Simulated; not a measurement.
# Fe2Cl4, PBE +U: a self-consistent calculation at fixed positions

Program: an electronic-structure code (development build), plane waves with its own PAW datasets. The cell is a known structure type with other elements put in, at an estimated volume. It was generated, and needn't be a real material.

## Input

Lengths are in Å, energies in eV and positions fractional. Keys for the starting density, mixing and convergence are left out.

```yaml
crystal:
  lattice:
    - [5.83153835, 0.0, 0.0]
    - [0.0, 5.83153835, 0.0]
    - [0.0, 0.0, 3.83337151]
  atoms:
    - { symbol: Fe, position: [0.0, 0.0, 0.0], spin: 4.0 }
    - { symbol: Fe, position: [0.5, 0.5, 0.5], spin: -4.0 }
    - { symbol: Cl, position: [0.304, 0.304, 0.0] }
    - { symbol: Cl, position: [0.696, 0.696, 0.0] }
    - { symbol: Cl, position: [0.804, 0.196, 0.5] }
    - { symbol: Cl, position: [0.196, 0.804, 0.5] }
kpoints:
  mp_grid: { grid: [3, 3, 5], shift: [0.0, 0.0, 0.5] }
magnetization:
  spin_polarized: true
scf:
  occupations: { method: fermi_dirac }
hamiltonian:
  pseudopotentials: { kind: paw }
  xc: pbe
  hubbard:
    sites: [{ species: Fe, l: d, u_eff: 1.77 }]
    projectors: all-electron-ortho-atomic
basis:
  ecutwfc: 420
```

## Result

- Free energy: -13282.1657 eV per cell, -2213.6943 eV per atom (its zero depends on the PAW datasets)
- Energy extrapolated to zero smearing: -13282.1656 eV per cell
- Valence electrons: 60
- k-points at the start of the run: 12
- Spin: collinear
- Total spin moment of the cell: about 0.0 μB

Electrons near each atom are the smooth valence density's integral over a sphere (radii in Å: Fe 1.40, Cl 1.28). The spheres may overlap, only waves up to 11 Å⁻¹ are summed, and the values aren't ionic charges. The spin moments are the program's own, from other spheres that don't overlap.

| Atom | Electrons | Spin moment, μB |
|---|---|---|
| Fe 1 | 15.00 | 3.51 |
| Fe 2 | 15.00 | -3.51 |
| Cl 3 | 6.25 | -0.02 |
| Cl 4 | 6.25 | -0.02 |
| Cl 5 | 6.25 | 0.02 |
| Cl 6 | 6.25 | 0.02 |

Long-wave Fourier components of the smooth valence density, as the integral over the cell of the density times exp(-iG·r), in electrons:

| h k l | d, Å | Re | Im |
|---|---|---|---|
| 1 1 0 | 4.123 | 27.9 | 0.00 |
| 1 -1 0 | 4.123 | 27.9 | 0.00 |
| 0 1 1 | 3.203 | 18.2 | 0.00 |
| 0 1 -1 | 3.203 | 18.2 | 0.00 |
| 1 0 1 | 3.203 | 18.2 | 0.00 |
| 1 0 -1 | 3.203 | 18.2 | 0.00 |
| 0 2 0 | 2.916 | 11.8 | 0.00 |
| 2 0 0 | 2.916 | 11.8 | 0.00 |
| 1 1 1 | 2.808 | -11.2 | 0.00 |
| 1 1 -1 | 2.808 | -11.2 | 0.00 |
| 1 -1 1 | 2.808 | 11.2 | 0.00 |
| 1 -1 -1 | 2.808 | 11.2 | 0.00 |
| 1 2 0 | 2.608 | 6.77 | 0.00 |
| 1 -2 0 | 2.608 | -6.77 | 0.00 |

This state isn't known to be the ground state.
